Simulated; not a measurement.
# K2SeCl6, r2SCANh: a self-consistent calculation at fixed positions

Program: an electronic-structure code (development build), plane waves with its own PAW datasets. The cell is a known structure type with other elements put in, at an estimated volume. It was generated, and needn't be a real material.

## Input

Lengths are in Å, energies in eV and positions fractional. Keys for the starting density, mixing and convergence are left out.

```yaml
crystal:
  lattice:
    - [0.0, 5.15011, 5.15011]
    - [5.15011, 0.0, 5.15011]
    - [5.15011, 5.15011, 0.0]
  atoms:
    - { symbol: K, position: [0.25, 0.25, 0.25] }
    - { symbol: K, position: [0.75, 0.75, 0.75] }
    - { symbol: Se, position: [0.0, 0.0, 0.0] }
    - { symbol: Cl, position: [0.7532, 0.2468, 0.2468] }
    - { symbol: Cl, position: [0.2468, 0.7532, 0.2468] }
    - { symbol: Cl, position: [0.2468, 0.7532, 0.7532] }
    - { symbol: Cl, position: [0.7532, 0.2468, 0.7532] }
    - { symbol: Cl, position: [0.2468, 0.2468, 0.7532] }
    - { symbol: Cl, position: [0.7532, 0.7532, 0.2468] }
kpoints:
  mp_grid: { grid: [2, 2, 2], shift: [0, 0, 0] }
magnetization:
  spin_polarized: false
scf:
  occupations: { method: fermi_dirac }
hamiltonian:
  pseudopotentials: { kind: paw }
  xc: r2scanh
basis:
  ecutwfc: 500
```

## Result

The hybrid ran on the mesh above. Its free energy and density were then corrected to a 3×3×3 mesh, by adding the change that an r2SCAN run showed between the two meshes.

- Free energy: -15074.1672 eV per cell, -1674.9075 eV per atom (its zero depends on the PAW datasets)
- Valence electrons: 76
- k-points at the start of the run: 3
- Spin: not polarised

Electrons near each atom are the smooth valence density's integral over a sphere (radii in Å: K 1.40, Se 1.40, Cl 1.28). The spheres may overlap, only waves up to 11 Å⁻¹ are summed, and the values aren't ionic charges.

| Atom | Electrons |
|---|---|
| K 1 | 7.76 |
| K 2 | 7.76 |
| Se 3 | 14.49 |
| Cl 4 | 6.13 |
| Cl 5 | 6.13 |
| Cl 6 | 6.13 |
| Cl 7 | 6.13 |
| Cl 8 | 6.13 |
| Cl 9 | 6.13 |

Long-wave Fourier components of the smooth valence density, as its integral over the cell times exp(-iG·r), in electrons:

| h k l | d, Å | Re | Im |
|---|---|---|---|
| 0 0 1 | 5.947 | 14.7 | 0.00 |
| 0 1 0 | 5.947 | 14.7 | 0.00 |
| 1 0 0 | 5.947 | 14.7 | 0.00 |
| 1 1 1 | 5.947 | 14.7 | 0.00 |
| 0 1 1 | 5.150 | 10.6 | 0.00 |
| 1 0 1 | 5.150 | 10.6 | 0.00 |
| 1 1 0 | 5.150 | 10.6 | 0.00 |
| 0 1 -1 | 3.642 | 14.5 | 0.00 |
| 1 0 -1 | 3.642 | 14.5 | 0.00 |
| 1 1 2 | 3.642 | 14.5 | 0.00 |
| 1 2 1 | 3.642 | 14.5 | 0.00 |
| 1 -1 0 | 3.642 | 14.5 | 0.00 |
| 2 1 1 | 3.642 | 14.5 | 0.00 |
| 0 1 2 | 3.106 | 10.7 | 0.00 |

This state isn't known to be the ground state.
